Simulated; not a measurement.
# B2ZnSnS4, a composed functional: a self-consistent calculation at fixed positions

Program: an electronic-structure code (development build), plane waves with its own PAW datasets. The cell is a known structure type with other elements put in, at an estimated volume. It was generated, and needn't be a real material.

## Input

Lengths are in Å, energies in eV and positions fractional. Keys for the starting density, mixing and convergence are left out.

```yaml
crystal:
  lattice:
    - [0.0, 5.253997, 0.0]
    - [5.253997, 0.0, 0.0]
    - [2.626999, 2.626999, -5.244909]
  atoms:
    - { symbol: B, position: [0.0, 0.0, 0.0] }
    - { symbol: B, position: [0.75, 0.25, 0.5] }
    - { symbol: Zn, position: [0.25, 0.75, 0.5] }
    - { symbol: Sn, position: [0.5, 0.5, 0.0] }
    - { symbol: S, position: [0.37161, 0.88441, 0.74358] }
    - { symbol: S, position: [0.11559, 0.11519, 0.25642] }
    - { symbol: S, position: [0.88481, 0.37201, 0.74358] }
    - { symbol: S, position: [0.62799, 0.62839, 0.25642] }
kpoints:
  mp_grid: { grid: [4, 4, 4], shift: [0.0, 0.0, 0.0] }
magnetization:
  spin_polarized: false
scf:
  occupations: { method: fermi_dirac }
  lower_state_search: "off"
hamiltonian:
  pseudopotentials: { kind: paw }
  xc:
    exchange: { pbe: { weight: 1.0, kappa: 1.22, mu: 0.1074 } }
    correlation: pbe
basis:
  ecutwfc: 420
```

## Result

- Free energy: -13010.9866 eV per cell, -1626.3733 eV per atom (its zero depends on the PAW datasets)
- Energy extrapolated to zero smearing: -13010.9101 eV per cell
- Valence electrons: 56
- k-points at the start of the run: 14
- Spin: not polarised

Electrons near each atom are the smooth valence density's integral over a sphere (radii in Å: B 1.15, Zn 1.40, Sn 1.40, S 1.32). The spheres may overlap, only waves up to 11 Å⁻¹ are summed, and the values aren't ionic charges.

| Atom | Electrons |
|---|---|
| B 1 | 2.30 |
| B 2 | 2.30 |
| Zn 3 | 11.74 |
| Sn 4 | 12.70 |
| S 5 | 5.43 |
| S 6 | 5.43 |
| S 7 | 5.43 |
| S 8 | 5.43 |

Long-wave Fourier components of the smooth valence density, as its integral over the cell times exp(-iG·r), in electrons:

| h k l | d, Å | Re | Im |
|---|---|---|---|
| 0 0 1 | 5.245 | 0.13 | 0.00 |
| 0 1 0 | 4.698 | -8.23 | 8.05 |
| 0 1 1 | 4.698 | -8.23 | -8.05 |
| 1 0 0 | 4.698 | -8.23 | -8.05 |
| 1 0 1 | 4.698 | -8.23 | 8.05 |
| 1 1 1 | 3.715 | 0.21 | 0.00 |
| 1 -1 0 | 3.715 | 0.21 | 0.00 |
| 1 1 0 | 3.032 | 19.1 | -10.5 |
| 1 1 2 | 3.032 | 19.1 | 10.5 |
| 1 -1 1 | 3.032 | 19.1 | -10.5 |
| 1 -1 -1 | 3.032 | 19.1 | 10.5 |
| 0 1 -1 | 2.911 | -6.98 | -7.06 |
| 1 0 -1 | 2.911 | -6.98 | 7.06 |
| 0 1 2 | 2.911 | -6.98 | 7.06 |

This state isn't known to be the ground state.
